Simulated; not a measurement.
# Nb, PBE: a self-consistent calculation at fixed positions

Program: an electronic-structure code (development build), plane waves with its own PAW datasets. The system is an isolated atom, molecule or cluster in a periodic box.

## Input

Lengths are in Å, energies in eV and positions fractional. Keys for the starting density, mixing and convergence are left out.

```yaml
crystal:
  lattice:
    - [8.752437, 0.0, 0.0]
    - [0.0, 11.664288, 0.0]
    - [0.0, 0.0, 10.186116]
  atoms:
    - { symbol: Nb, position: [0.688305, 0.821, 0.34707] }
kpoints:
  mp_grid: { grid: [1, 1, 1], shift: [0.0, 0.0, 0.0] }
magnetization:
  spin_polarized: false
scf:
  occupations: { method: fermi_dirac }
  lower_state_search: "off"
hamiltonian:
  pseudopotentials: { kind: paw }
  xc: pbe
basis:
  ecutwfc: 420
```

## Result

- Free energy: -4543.3174 eV per cell, -4543.3174 eV per atom (its zero depends on the PAW datasets)
- Energy extrapolated to zero smearing: -4542.9671 eV per cell
- Valence electrons: 13
- k-points at the start of the run: 1
- Spin: not polarised

Electrons near each atom are the smooth valence density's integral over a sphere (radii in Å: Nb 1.40). The spheres may overlap, only waves up to 11 Å⁻¹ are summed, and the values aren't ionic charges.

| Atom | Electrons |
|---|---|
| Nb 1 | 10.81 |

Long-wave Fourier components of the smooth valence density, as its integral over the cell times exp(-iG·r), in electrons:

| h k l | d, Å | Re | Im |
|---|---|---|---|
| 0 1 0 | 11.664 | 5.29 | 11.1 |
| 0 0 1 | 10.186 | -6.90 | -9.87 |
| 1 0 0 | 8.752 | -4.43 | 10.9 |
| 0 1 1 | 7.672 | 5.62 | -9.93 |
| 0 1 -1 | 7.672 | -11.3 | -1.86 |
| 1 1 0 | 7.001 | -11.1 | 0.65 |
| 1 -1 0 | 7.001 | 7.48 | 8.24 |
| 1 0 1 | 6.638 | 10.7 | -2.41 |
| 1 0 -1 | 6.638 | -5.94 | -9.20 |
| 0 2 0 | 5.832 | -6.58 | 8.16 |
| 1 1 1 | 5.769 | 6.46 | 8.19 |
| 1 1 -1 | 5.769 | 5.46 | -8.88 |
| 1 -1 1 | 5.769 | 2.31 | -10.2 |
| 1 -1 -1 | 5.769 | -10.3 | 1.32 |

This state isn't known to be the ground state.
